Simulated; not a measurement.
# Se3Mg3La3, LDA with spin-orbit coupling: a self-consistent calculation at fixed positions

Program: an electronic-structure code (development build), plane waves with its own PAW datasets. The cell is a known structure type with other elements put in, at an estimated volume. It was generated, and needn't be a real material.

## Input

Lengths are in Å, energies in eV and positions fractional. Keys for the starting density, mixing and convergence are left out.

```yaml
crystal:
  lattice:
    - [7.85379, 0.0, 0.0]
    - [-3.926895, 6.801586, 0.0]
    - [0.0, 0.0, 4.748226]
  atoms:
    - { symbol: Se, position: [0.3333, 0.6667, 0.5] }
    - { symbol: Se, position: [0.6667, 0.3333, 0.5] }
    - { symbol: Se, position: [0.0, 0.0, 0.0] }
    - { symbol: Mg, position: [0.2415, 0.0, 0.5] }
    - { symbol: Mg, position: [0.7585, 0.7585, 0.5] }
    - { symbol: Mg, position: [0.0, 0.2415, 0.5] }
    - { symbol: La, position: [0.57829, 0.0, 0.0] }
    - { symbol: La, position: [0.42171, 0.42171, 0.0] }
    - { symbol: La, position: [0.0, 0.57829, 0.0] }
kpoints:
  mp_grid: { grid: [3, 3, 4], shift: [0.0, 0.0, 0.0] }
magnetization:
  noncollinear: true
  spin_orbit: true
scf:
  occupations: { method: fermi_dirac }
hamiltonian:
  pseudopotentials: { kind: paw_fr }
  xc: lda
basis:
  ecutwfc: 420
```

## Result

- Free energy: -40105.7452 eV per cell, -4456.1939 eV per atom (its zero depends on the PAW datasets)
- Energy extrapolated to zero smearing: -40105.5902 eV per cell
- Valence electrons: 111
- k-points at the start of the run: 12
- Spin: spinor wavefunctions, with every site's spin moment under 0.01 μB

Electrons near each atom are the smooth valence density's integral over a sphere (radii in Å: Se 1.40, Mg 1.40, La 1.40). The spheres may overlap, only waves up to 11 Å⁻¹ are summed, and the values aren't ionic charges.

| Atom | Electrons |
|---|---|
| Se 1 | 14.94 |
| Se 2 | 14.94 |
| Se 3 | 14.88 |
| Mg 4 | 8.83 |
| Mg 5 | 8.83 |
| Mg 6 | 8.83 |
| La 7 | 8.16 |
| La 8 | 8.16 |
| La 9 | 8.16 |

Long-wave Fourier components of the smooth valence density, as its integral over the cell times exp(-iG·r), in electrons:

| h k l | d, Å | Re | Im |
|---|---|---|---|
| 0 1 0 | 6.802 | 3.47 | 0.00 |
| 1 0 0 | 6.802 | 3.47 | 0.00 |
| 1 -1 0 | 6.802 | 3.46 | 0.00 |
| 0 0 1 | 4.748 | -17.8 | 0.00 |
| 1 1 0 | 3.927 | 23.7 | -4.57 |
| 1 -2 0 | 3.927 | 23.7 | -4.57 |
| 2 -1 0 | 3.927 | 23.7 | 4.57 |
| 0 1 1 | 3.893 | 12.1 | 0.00 |
| 0 1 -1 | 3.893 | 12.1 | 0.00 |
| 1 0 1 | 3.893 | 12.1 | 0.00 |
| 1 0 -1 | 3.893 | 12.1 | 0.00 |
| 1 -1 1 | 3.893 | 12.1 | 0.00 |
| 1 -1 -1 | 3.893 | 12.1 | 0.00 |
| 0 2 0 | 3.401 | 2.71 | 0.00 |

This state isn't known to be the ground state.
